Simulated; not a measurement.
# AgBr4O4N2, a composed functional: a self-consistent calculation at fixed positions

Program: an electronic-structure code (development build), plane waves with its own PAW datasets. The cell is a known structure type with other elements put in, at an estimated volume. It was generated, and needn't be a real material.

## Input

Lengths are in Å, energies in eV and positions fractional. Keys for the starting density, mixing and convergence are left out.

```yaml
crystal:
  lattice:
    - [6.754807, 0.0, 0.0]
    - [-3.032332, 6.085636, 0.0]
    - [-0.671952, -1.536186, 7.468971]
  atoms:
    - { symbol: Ag, position: [0.0, 0.5, 0.0] }
    - { symbol: Br, position: [0.39814, 0.68329, 0.85688] }
    - { symbol: Br, position: [0.60186, 0.31671, 0.14312] }
    - { symbol: Br, position: [0.23119, 0.73768, 0.34545] }
    - { symbol: Br, position: [0.76881, 0.26232, 0.65455] }
    - { symbol: O, position: [0.9535, 0.7287, 0.9661] }
    - { symbol: O, position: [0.0465, 0.2713, 0.0339] }
    - { symbol: O, position: [0.2349, 0.2661, 0.4337] }
    - { symbol: O, position: [0.7651, 0.7339, 0.5663] }
    - { symbol: "N", position: [0.2121, 0.0633, 0.7371] }
    - { symbol: "N", position: [0.7879, 0.9367, 0.2629] }
kpoints:
  mp_grid: { grid: [3, 3, 3], shift: [0.5, 0.0, 0.5] }
magnetization:
  spin_polarized: false
scf:
  occupations: { method: gaussian, width: 0.0263 }
  lower_state_search: "off"
hamiltonian:
  pseudopotentials: { kind: paw }
  xc: { exchange: r2scan, correlation: pbe }
basis:
  ecutwfc: 500
```

## Result

- Free energy: -21774.5717 eV per cell, -1979.5065 eV per atom (its zero depends on the PAW datasets)
- Energy extrapolated to zero smearing: -21774.5653 eV per cell
- Valence electrons: 81
- k-points at the start of the run: 14
- Spin: not polarised

Electrons near each atom are the smooth valence density's integral over a sphere (radii in Å: Ag 1.40, Br 1.40, O 0.95, N 1.02). The spheres may overlap, only waves up to 11 Å⁻¹ are summed, and the values aren't ionic charges.

| Atom | Electrons |
|---|---|
| Ag 1 | 18.83 |
| Br 2 | 5.79 |
| Br 3 | 5.79 |
| Br 4 | 5.77 |
| Br 5 | 5.77 |
| O 6 | 5.46 |
| O 7 | 5.46 |
| O 8 | 5.07 |
| O 9 | 5.07 |
| N 10 | 3.88 |
| N 11 | 3.88 |

Long-wave Fourier components of the smooth valence density, as its integral over the cell times exp(-iG·r), in electrons:

| h k l | d, Å | Re | Im |
|---|---|---|---|
| 0 0 1 | 7.469 | 18.1 | 0.00 |
| 0 1 0 | 5.961 | -16.5 | 0.00 |
| 1 0 0 | 5.958 | 22.9 | 0.00 |
| 1 -1 0 | 5.760 | -12.0 | 0.00 |
| 0 1 -1 | 5.197 | -16.9 | 0.00 |
| 1 0 -1 | 5.099 | 19.6 | 0.00 |
| 1 -1 1 | 4.630 | -17.7 | 0.00 |
| 1 -1 -1 | 4.495 | -21.3 | 0.00 |
| 1 0 1 | 4.314 | 18.2 | 0.00 |
| 0 1 1 | 4.259 | -20.0 | 0.00 |
| 0 0 2 | 3.735 | 17.9 | 0.00 |
| 0 1 -2 | 3.498 | -10.5 | 0.00 |
| 1 1 0 | 3.482 | -14.9 | 0.00 |
| 1 1 -1 | 3.456 | -17.3 | 0.00 |

This state isn't known to be the ground state.
